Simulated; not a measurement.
# Se4Cu4, r2SCAN +U: a self-consistent calculation at fixed positions

Program: an electronic-structure code (development build), plane waves with its own PAW datasets. The cell is a known structure type with other elements put in, at an estimated volume. It was generated, and needn't be a real material.

## Input

Lengths are in Å, energies in eV and positions fractional. Keys for the starting density, mixing and convergence are left out.

```yaml
crystal:
  lattice:
    - [7.692293, 0.0, 0.0]
    - [0.0, 4.32673, 0.0]
    - [0.0, 0.0, 5.863501]
  atoms:
    - { symbol: Se, position: [0.1792, 0.25, 0.1273] }
    - { symbol: Se, position: [0.3208, 0.75, 0.6273] }
    - { symbol: Se, position: [0.6792, 0.25, 0.3727] }
    - { symbol: Se, position: [0.8208, 0.75, 0.8727] }
    - { symbol: Cu, position: [0.0313, 0.25, 0.6107] }
    - { symbol: Cu, position: [0.4687, 0.75, 0.1107] }
    - { symbol: Cu, position: [0.5313, 0.25, 0.8893] }
    - { symbol: Cu, position: [0.9687, 0.75, 0.3893] }
kpoints:
  mp_grid: { grid: [3, 4, 3], shift: [0.5, 0.5, 0.0] }
magnetization:
  spin_polarized: false
scf:
  occupations: { method: cold, width: 0.1429 }
  lower_state_search: "off"
hamiltonian:
  pseudopotentials: { kind: paw }
  xc: r2scan
  hubbard:
    projectors: all-electron-ortho-atomic
    sites: [{ species: Cu, l: d, u_eff: 3.53 }]
basis:
  ecutwfc: 500
```

## Result

- Free energy: -48430.3244 eV per cell, -6053.7906 eV per atom (its zero depends on the PAW datasets)
- Energy extrapolated to zero smearing: -48430.3218 eV per cell
- Valence electrons: 140
- k-points at the start of the run: 8
- Spin: not polarised

Electrons near each atom are the smooth valence density's integral over a sphere (radii in Å: Se 1.40, Cu 1.40). The spheres may overlap, only waves up to 11 Å⁻¹ are summed, and the values aren't ionic charges.

| Atom | Electrons |
|---|---|
| Se 1 | 14.65 |
| Se 2 | 14.65 |
| Se 3 | 14.65 |
| Se 4 | 14.65 |
| Cu 5 | 18.07 |
| Cu 6 | 18.07 |
| Cu 7 | 18.07 |
| Cu 8 | 18.07 |

Eigenvalues of the Hubbard occupation matrices (for one spin):

- Cu 5 3d: 0.98 0.99 0.99 0.99 0.99
- Cu 6 3d: 0.98 0.99 0.99 0.99 0.99
- Cu 7 3d: 0.98 0.99 0.99 0.99 0.99
- Cu 8 3d: 0.98 0.99 0.99 0.99 0.99

Long-wave Fourier components of the smooth valence density, as the integral over the cell of the density times exp(-iG·r), in electrons:

| h k l | d, Å | Re | Im |
|---|---|---|---|
| 1 0 1 | 4.663 | -34.5 | 0.00 |
| 1 0 -1 | 4.663 | -34.5 | 0.00 |
| 2 0 0 | 3.846 | 27.7 | 0.00 |
| 0 1 1 | 3.482 | 5.66 | 0.00 |
| 0 1 -1 | 3.482 | -5.66 | 0.00 |
| 2 0 1 | 3.216 | -10.4 | 0.00 |
| 2 0 -1 | 3.216 | 10.4 | 0.00 |
| 1 1 1 | 3.172 | -19.1 | 0.00 |
| 1 1 -1 | 3.172 | -19.1 | 0.00 |
| 1 -1 1 | 3.172 | 19.1 | 0.00 |
| 1 -1 -1 | 3.172 | 19.1 | 0.00 |
| 0 0 2 | 2.932 | 9.32 | 0.00 |
| 2 1 0 | 2.875 | -54.4 | 0.00 |
| 2 -1 0 | 2.875 | 54.4 | 0.00 |

This state isn't known to be the ground state.
